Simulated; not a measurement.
# Rb3F6Tl, PBE: a self-consistent calculation at fixed positions

Program: an electronic-structure code (development build), plane waves with its own PAW datasets. The cell is strained, with displaced atoms. It was generated, and needn't be a real material.

## Input

Lengths are in Å, energies in eV and positions fractional. Keys for the starting density, mixing and convergence are left out.

```yaml
crystal:
  lattice:
    - [0.043096, 6.615566, -0.000649]
    - [6.63605, 0.043096, 1.5e-05]
    - [3.339562, 3.3298, -4.72126]
  atoms:
    - { symbol: Rb, position: [0.552435, 0.520271, 0.994297] }
    - { symbol: F, position: [0.189769, 0.202845, 0.614503] }
    - { symbol: F, position: [0.830548, 0.824298, 0.382949] }
    - { symbol: Rb, position: [0.740675, 0.246393, 0.509255] }
    - { symbol: Rb, position: [0.27938, 0.767636, 0.447481] }
    - { symbol: F, position: [0.000864, 0.30012, 0.013111] }
    - { symbol: F, position: [0.261744, 0.996576, 0.017658] }
    - { symbol: F, position: [0.984032, 0.682508, 0.031019] }
    - { symbol: F, position: [0.677489, 0.97483, 0.036464] }
    - { symbol: Tl, position: [0.997612, 0.02805, 0.000746] }
kpoints:
  mp_grid: { grid: [4, 4, 4], shift: [0.0, 0.0, 0.0] }
magnetization:
  spin_polarized: false
scf:
  occupations: { method: fermi_dirac }
  lower_state_search: "off"
hamiltonian:
  pseudopotentials: { kind: paw }
  xc: pbe
basis:
  ecutwfc: 420
```

## Result

- Free energy: -26096.5486 eV per cell, -2609.6549 eV per atom (its zero depends on the PAW datasets)
- Energy extrapolated to zero smearing: -26096.5486 eV per cell
- Valence electrons: 82
- k-points at the start of the run: 36
- Spin: not polarised

Electrons near each atom are the smooth valence density's integral over a sphere (radii in Å: Rb 1.40, F 0.96, Tl 1.40). The spheres may overlap, only waves up to 11 Å⁻¹ are summed, and the values aren't ionic charges.

| Atom | Electrons |
|---|---|
| Rb 1 | 7.43 |
| F 2 | 6.83 |
| F 3 | 6.85 |
| Rb 4 | 7.48 |
| Rb 5 | 7.53 |
| F 6 | 6.83 |
| F 7 | 6.88 |
| F 8 | 6.70 |
| F 9 | 6.77 |
| Tl 10 | 13.12 |

Long-wave Fourier components of the smooth valence density, as its integral over the cell times exp(-iG·r), in electrons:

| h k l | d, Å | Re | Im |
|---|---|---|---|
| 0 1 0 | 5.429 | 17.7 | -0.35 |
| 0 1 1 | 5.429 | 18.8 | -2.07 |
| 1 0 1 | 5.418 | 17.2 | 0.51 |
| 1 0 0 | 5.417 | 17.9 | 2.05 |
| 0 0 1 | 4.721 | 19.7 | -5.56 |
| 1 1 1 | 4.716 | 7.08 | -6.46 |
| 1 -1 0 | 4.655 | 9.20 | 0.80 |
| 1 1 2 | 3.337 | 5.63 | 0.52 |
| 1 1 0 | 3.336 | 4.61 | -4.57 |
| 0 2 1 | 3.318 | 35.3 | -4.74 |
| 1 -1 1 | 3.315 | 6.29 | 2.12 |
| 1 -1 -1 | 3.314 | 6.88 | -2.33 |
| 2 0 1 | 3.308 | 33.8 | -6.45 |
| 0 1 -1 | 2.844 | -2.98 | 2.59 |

This state isn't known to be the ground state.
